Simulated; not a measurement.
# HgNiTi2S4, r2SCAN +U: a self-consistent calculation at fixed positions

Program: an electronic-structure code (development build), plane waves with its own PAW datasets. The cell is a known structure type with other elements put in, at an estimated volume. It was generated, and needn't be a real material.

## Input

Lengths are in Å, energies in eV and positions fractional. Keys for the starting density, mixing and convergence are left out.

```yaml
crystal:
  lattice:
    - [0.0, 5.45727873, 0.0]
    - [5.45727873, 0.0, 0.0]
    - [2.72863936, 2.72863936, -5.31076816]
  atoms:
    - { symbol: Hg, position: [0.0, 0.0, 0.0] }
    - { symbol: Ni, position: [0.5, 0.5, 0.0] }
    - { symbol: Ti, position: [0.25, 0.75, 0.5] }
    - { symbol: Ti, position: [0.75, 0.25, 0.5] }
    - { symbol: S, position: [0.60342, 0.60342, 0.27356] }
    - { symbol: S, position: [0.39658, 0.87698, 0.72644] }
    - { symbol: S, position: [0.12302, 0.12302, 0.27356] }
    - { symbol: S, position: [0.87698, 0.39658, 0.72644] }
kpoints:
  mp_grid: { grid: [4, 4, 4], shift: [0.0, 0.0, 0.5] }
magnetization:
  spin_polarized: true
scf:
  occupations: { method: fermi_dirac }
hamiltonian:
  pseudopotentials: { kind: paw }
  xc: r2scan
  hubbard:
    projectors: all-electron-ortho-atomic
    sites: [{ species: Ti, l: d, u_eff: 6.02 }]
basis:
  ecutwfc: 500
```

## Result

- Free energy: -28303.0787 eV per cell, -3537.8848 eV per atom (its zero depends on the PAW datasets)
- Energy extrapolated to zero smearing: -28303.0685 eV per cell
- Valence electrons: 86
- k-points at the start of the run: 32 (the crystal's symmetry wasn't imposed)
- Spin: collinear
- Total spin moment of the cell: about 2.0 μB

Electrons near each atom are the smooth valence density's integral over a sphere (radii in Å: Hg 1.40, Ni 1.38, Ti 1.40, S 1.32). The spheres may overlap, only waves up to 11 Å⁻¹ are summed, and the values aren't ionic charges. The spin moments are the program's own, from other spheres that don't overlap.

| Atom | Electrons | Spin moment, μB |
|---|---|---|
| Hg 1 | 18.74 | 0.00 |
| Ni 2 | 17.39 | -1.33 |
| Ti 3 | 11.32 | 1.33 |
| Ti 4 | 11.32 | 1.33 |
| S 5 | 5.67 | -0.08 |
| S 6 | 5.68 | -0.07 |
| S 7 | 5.69 | -0.04 |
| S 8 | 5.68 | -0.07 |

Long-wave Fourier components of the smooth valence density, as its integral over the cell times exp(-iG·r), in electrons:

| h k l | d, Å | Re | Im |
|---|---|---|---|
| 0 0 1 | 5.311 | 10.5 | 0.01 |
| 0 1 0 | 4.854 | -0.20 | 0.02 |
| 1 0 0 | 4.854 | -0.20 | 0.02 |
| 0 1 1 | 4.854 | -0.22 | 0.01 |
| 1 0 1 | 4.854 | -0.22 | 0.01 |
| 1 1 1 | 3.859 | 12.5 | -0.03 |
| 1 -1 0 | 3.859 | 12.5 | 0.00 |
| 1 1 0 | 3.122 | 41.7 | -11.5 |
| 1 -1 1 | 3.122 | 41.7 | -11.5 |
| 1 -1 -1 | 3.122 | 41.7 | 11.5 |
| 1 1 2 | 3.122 | 41.7 | 11.4 |
| 0 1 -1 | 2.970 | -0.48 | 0.03 |
| 1 0 -1 | 2.970 | -0.48 | 0.03 |
| 0 1 2 | 2.970 | -0.53 | 0.00 |

This state isn't known to be the ground state.
